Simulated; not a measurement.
# O4K2F2Se2, a composed functional: a self-consistent calculation at fixed positions

Program: an electronic-structure code (development build), plane waves with its own PAW datasets. The cell is a known structure type with other elements put in, then strained and with its atoms displaced. It was generated, and needn't be a real material.

## Input

Lengths are in Å, energies in eV and positions fractional. Keys for the starting density, mixing and convergence are left out.

```yaml
crystal:
  lattice:
    - [7.296036, -0.012773, -0.078791]
    - [-0.010389, 5.971193, -0.032216]
    - [-1.536782, -0.022637, 4.708508]
  atoms:
    - { symbol: O, position: [0.67738, 0.038846, 0.324184] }
    - { symbol: O, position: [0.308789, 0.538643, 0.666735] }
    - { symbol: O, position: [0.306498, 0.970802, 0.668503] }
    - { symbol: O, position: [0.688031, 0.467069, 0.326904] }
    - { symbol: K, position: [0.298345, 0.249244, 0.154737] }
    - { symbol: K, position: [0.709429, 0.746774, 0.855781] }
    - { symbol: F, position: [0.881801, 0.244885, 0.780895] }
    - { symbol: F, position: [0.116121, 0.749542, 0.220647] }
    - { symbol: Se, position: [0.836629, 0.262507, 0.430775] }
    - { symbol: Se, position: [0.171282, 0.746224, 0.555247] }
kpoints:
  mp_grid: { grid: [3, 3, 4], shift: [0.0, 0.5, 0.5] }
magnetization:
  spin_polarized: false
scf:
  occupations: { method: fermi_dirac }
  lower_state_search: "off"
hamiltonian:
  pseudopotentials: { kind: paw }
  xc: { exchange: b88, correlation: lda }
basis:
  ecutwfc: 420
```

## Result

- Free energy: -18104.7789 eV per cell, -1810.4779 eV per atom (its zero depends on the PAW datasets)
- Energy extrapolated to zero smearing: -18104.7789 eV per cell
- Valence electrons: 88
- k-points at the start of the run: 18
- Spin: not polarised

Electrons near each atom are the smooth valence density's integral over a sphere (radii in Å: O 0.95, K 1.40, F 0.96, Se 1.40). The spheres may overlap, only waves up to 11 Å⁻¹ are summed, and the values aren't ionic charges.

| Atom | Electrons |
|---|---|
| O 1 | 5.69 |
| O 2 | 5.88 |
| O 3 | 5.79 |
| O 4 | 5.83 |
| K 5 | 7.80 |
| K 6 | 7.80 |
| F 7 | 6.84 |
| F 8 | 6.94 |
| Se 9 | 17.23 |
| Se 10 | 18.15 |

Long-wave Fourier components of the smooth valence density, as the integral over the cell of the density times exp(-iG·r), in electrons:

| h k l | d, Å | Re | Im |
|---|---|---|---|
| 1 0 0 | 6.911 | 11.0 | -0.45 |
| 0 1 0 | 5.971 | -1.25 | -0.10 |
| 0 0 1 | 4.691 | -24.3 | -1.49 |
| 1 0 -1 | 4.633 | -16.2 | 1.46 |
| 1 -1 0 | 4.533 | -23.0 | -0.91 |
| 1 1 0 | 4.503 | 21.4 | -0.80 |
| 0 1 -1 | 3.708 | 12.1 | -0.69 |
| 1 1 -1 | 3.671 | -33.0 | 0.70 |
| 0 1 1 | 3.670 | -9.67 | 0.24 |
| 1 -1 -1 | 3.649 | 35.2 | -0.85 |
| 2 0 0 | 3.456 | -33.8 | 0.21 |
| 1 0 1 | 3.407 | -0.08 | 1.57 |
| 2 0 -1 | 3.340 | 22.4 | 0.80 |
| 2 -1 0 | 3.000 | -30.7 | 0.43 |

This state isn't known to be the ground state.
